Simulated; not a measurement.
# Co2F4, PBE +U: a self-consistent calculation at fixed positions

Program: an electronic-structure code (development build), plane waves with its own PAW datasets. The cell is a known structure type with other elements put in, at an estimated volume. It was generated, and needn't be a real material.

## Input

Lengths are in Å, energies in eV and positions fractional. Keys for the starting density, mixing and convergence are left out.

```yaml
crystal:
  lattice:
    - [4.83039306, 0.0, 0.0]
    - [0.0, 4.83039306, 0.0]
    - [0.0, 0.0, 3.17526698]
  atoms:
    - { symbol: Co, position: [0.0, 0.0, 0.0], spin: 3.0 }
    - { symbol: Co, position: [0.5, 0.5, 0.5], spin: -3.0 }
    - { symbol: F, position: [0.304, 0.304, 0.0] }
    - { symbol: F, position: [0.696, 0.696, 0.0] }
    - { symbol: F, position: [0.804, 0.196, 0.5] }
    - { symbol: F, position: [0.196, 0.804, 0.5] }
kpoints:
  mp_grid: { grid: [4, 4, 6], shift: [0.5, 0.5, 0.5] }
magnetization:
  spin_polarized: true
scf:
  occupations: { method: fermi_dirac, width: 0.0671 }
hamiltonian:
  pseudopotentials: { kind: paw }
  xc: pbe
  hubbard:
    projectors: all-electron-ortho-atomic
    sites: [{ species: Co, l: d, u_eff: 2.86 }]
basis:
  ecutwfc: 420
```

## Result

- Free energy: -13484.2311 eV per cell, -2247.3719 eV per atom (its zero depends on the PAW datasets)
- Energy extrapolated to zero smearing: -13484.2311 eV per cell
- Valence electrons: 62
- k-points at the start of the run: 18
- Spin: collinear
- Total spin moment of the cell: about 0.0 μB

Electrons near each atom are the smooth valence density's integral over a sphere (radii in Å: Co 1.39, F 0.96). The spheres may overlap, only waves up to 11 Å⁻¹ are summed, and the values aren't ionic charges. The spin moments are the program's own, from other spheres that don't overlap.

| Atom | Electrons | Spin moment, μB |
|---|---|---|
| Co 1 | 16.26 | 2.62 |
| Co 2 | 16.26 | -2.62 |
| F 3 | 6.73 | -0.03 |
| F 4 | 6.73 | -0.03 |
| F 5 | 6.73 | 0.03 |
| F 6 | 6.73 | 0.03 |

Long-wave Fourier components of the smooth valence density, as its integral over the cell times exp(-iG·r), in electrons:

| h k l | d, Å | Re | Im |
|---|---|---|---|
| 1 1 0 | 3.416 | 28.8 | 0.00 |
| 1 -1 0 | 3.416 | 28.8 | 0.00 |
| 0 1 1 | 2.653 | 16.4 | 0.00 |
| 0 1 -1 | 2.653 | 16.4 | 0.00 |
| 1 0 1 | 2.653 | 16.4 | 0.00 |
| 1 0 -1 | 2.653 | 16.4 | 0.00 |
| 0 2 0 | 2.415 | 7.29 | 0.00 |
| 2 0 0 | 2.415 | 7.29 | 0.00 |
| 1 1 1 | 2.326 | -16.4 | 0.00 |
| 1 1 -1 | 2.326 | -16.4 | 0.00 |
| 1 -1 1 | 2.326 | 16.4 | 0.00 |
| 1 -1 -1 | 2.326 | 16.4 | 0.00 |
| 1 2 0 | 2.160 | 10.2 | 0.00 |
| 1 -2 0 | 2.160 | -10.2 | 0.00 |

This state isn't known to be the ground state.
